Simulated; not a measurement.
# Ge2NdCo2, r2SCAN: a self-consistent calculation at fixed positions

Program: an electronic-structure code (development build), plane waves with its own PAW datasets. The cell is a known structure type with other elements put in, then strained and with its atoms displaced. It was generated, and needn't be a real material.

## Input

Lengths are in Å, energies in eV and positions fractional. Keys for the starting density, mixing and convergence are left out.

```yaml
crystal:
  lattice:
    - [-0.012143, 3.981237, 0.012163]
    - [3.973869, -0.012143, 0.00705]
    - [1.972734, 1.970522, -4.592372]
  atoms:
    - { symbol: Ge, position: [0.348217, 0.33625, 0.24588] }
    - { symbol: Ge, position: [0.624987, 0.670177, 0.711448] }
    - { symbol: Nd, position: [0.996, 0.040164, 0.984072] }
    - { symbol: Co, position: [0.766419, 0.252688, 0.548626] }
    - { symbol: Co, position: [0.205543, 0.715357, 0.523122] }
kpoints:
  mp_grid: { grid: [5, 5, 4], shift: [0.5, 0.5, 0.0] }
magnetization:
  spin_polarized: false
scf:
  occupations: { method: methfessel_paxton, width: 0.036 }
  lower_state_search: standard
hamiltonian:
  pseudopotentials: { kind: paw }
  xc: r2scan
basis:
  ecutwfc: 500
```

## Result

- Free energy: -26212.2517 eV per cell, -5242.4503 eV per atom (its zero depends on the PAW datasets)
- Energy extrapolated to zero smearing: -26212.2515 eV per cell
- Valence electrons: 76
- k-points at the start of the run: 51
- Spin: not polarised

Electrons near each atom are the smooth valence density's integral over a sphere (radii in Å: Ge 1.40, Nd 1.40, Co 1.39). The spheres may overlap, only waves up to 11 Å⁻¹ are summed, and the values aren't ionic charges.

| Atom | Electrons |
|---|---|
| Ge 1 | 13.50 |
| Ge 2 | 14.11 |
| Nd 3 | 11.72 |
| Co 4 | 17.48 |
| Co 5 | 17.37 |

Long-wave Fourier components of the smooth valence density, as its integral over the cell times exp(-iG·r), in electrons:

| h k l | d, Å | Re | Im |
|---|---|---|---|
| 0 0 1 | 4.602 | -21.6 | 7.30 |
| 1 0 0 | 3.662 | -0.39 | -0.51 |
| 0 1 0 | 3.653 | -6.05 | -2.20 |
| 1 0 1 | 3.646 | -13.8 | -1.16 |
| 0 1 1 | 3.643 | -3.79 | -3.91 |
| 1 -1 0 | 2.821 | -0.45 | 3.88 |
| 1 1 1 | 2.804 | 0.98 | 3.66 |
| 1 0 -1 | 2.437 | 16.4 | -1.86 |
| 0 1 -1 | 2.433 | 20.6 | -3.79 |
| 0 1 2 | 2.424 | 9.99 | 4.66 |
| 1 0 2 | 2.423 | 24.3 | 2.97 |
| 1 -1 -1 | 2.407 | 27.4 | 5.47 |
| 1 -1 1 | 2.403 | 20.9 | -4.58 |
| 1 1 0 | 2.402 | 19.4 | 2.52 |

This state isn't known to be the ground state.
